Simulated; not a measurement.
# NSr2, a composed functional: a self-consistent calculation at fixed positions

Program: an electronic-structure code (development build), plane waves with its own PAW datasets. The cell is a crystal's, with a point defect. It was generated, and needn't be a real material.

## Input

Lengths are in Å, energies in eV and positions fractional. Keys for the starting density, mixing and convergence are left out.

```yaml
crystal:
  lattice:
    - [1.927528, 3.403885, 0.005688]
    - [-1.927629, 3.403943, 0.005103]
    - [0.001082, -2.258116, 6.983792]
  atoms:
    - { symbol: "N", position: [0.411374, 0.508987, 0.497614] }
    - { symbol: Sr, position: [0.203286, 0.228547, 0.669927] }
    - { symbol: Sr, position: [0.788782, 0.740235, 0.276548] }
kpoints:
  mp_grid: { grid: [5, 5, 3], shift: [0.5, 0.5, 0.0] }
magnetization:
  spin_polarized: false
scf:
  occupations: { method: fermi_dirac, width: 0.0108 }
  lower_state_search: "off"
hamiltonian:
  pseudopotentials: { kind: paw }
  xc:
    exchange: { pbe: { weight: 1.0, kappa: 1.286, mu: 0.135 } }
    correlation: { pbe: { weight: 1.0, beta: 0.0433 } }
basis:
  ecutwfc: 420
```

## Result

- Free energy: -7387.1666 eV per cell, -2462.3889 eV per atom (its zero depends on the PAW datasets)
- Energy extrapolated to zero smearing: -7387.1664 eV per cell
- Valence electrons: 25
- k-points at the start of the run: 38
- Spin: not polarised

Electrons near each atom are the smooth valence density's integral over a sphere (radii in Å: N 1.02, Sr 1.40). The spheres may overlap, only waves up to 11 Å⁻¹ are summed, and the values aren't ionic charges.

| Atom | Electrons |
|---|---|
| N 1 | 4.68 |
| Sr 2 | 8.16 |
| Sr 3 | 8.11 |

Long-wave Fourier components of the smooth valence density, as its integral over the cell times exp(-iG·r), in electrons:

| h k l | d, Å | Re | Im |
|---|---|---|---|
| 0 0 1 | 6.987 | -10.3 | -0.97 |
| 0 0 2 | 3.494 | -3.95 | -2.70 |
| 1 1 -1 | 3.358 | -3.19 | -1.87 |
| 1 0 0 | 3.313 | -0.58 | -2.05 |
| 0 1 0 | 3.313 | -3.51 | 0.24 |
| 1 1 0 | 3.240 | -6.28 | 0.62 |
| 0 1 -1 | 3.194 | -5.81 | 0.41 |
| 1 0 -1 | 3.193 | -6.68 | 3.33 |
| 1 1 -2 | 2.850 | 11.1 | -0.15 |
| 1 0 1 | 2.828 | 9.85 | 3.26 |
| 0 1 1 | 2.827 | 11.2 | 1.98 |
| 1 1 1 | 2.647 | 1.90 | -0.14 |
| 0 1 -2 | 2.618 | 1.50 | -0.81 |
| 1 0 -2 | 2.617 | 0.30 | -2.42 |

This state isn't known to be the ground state.
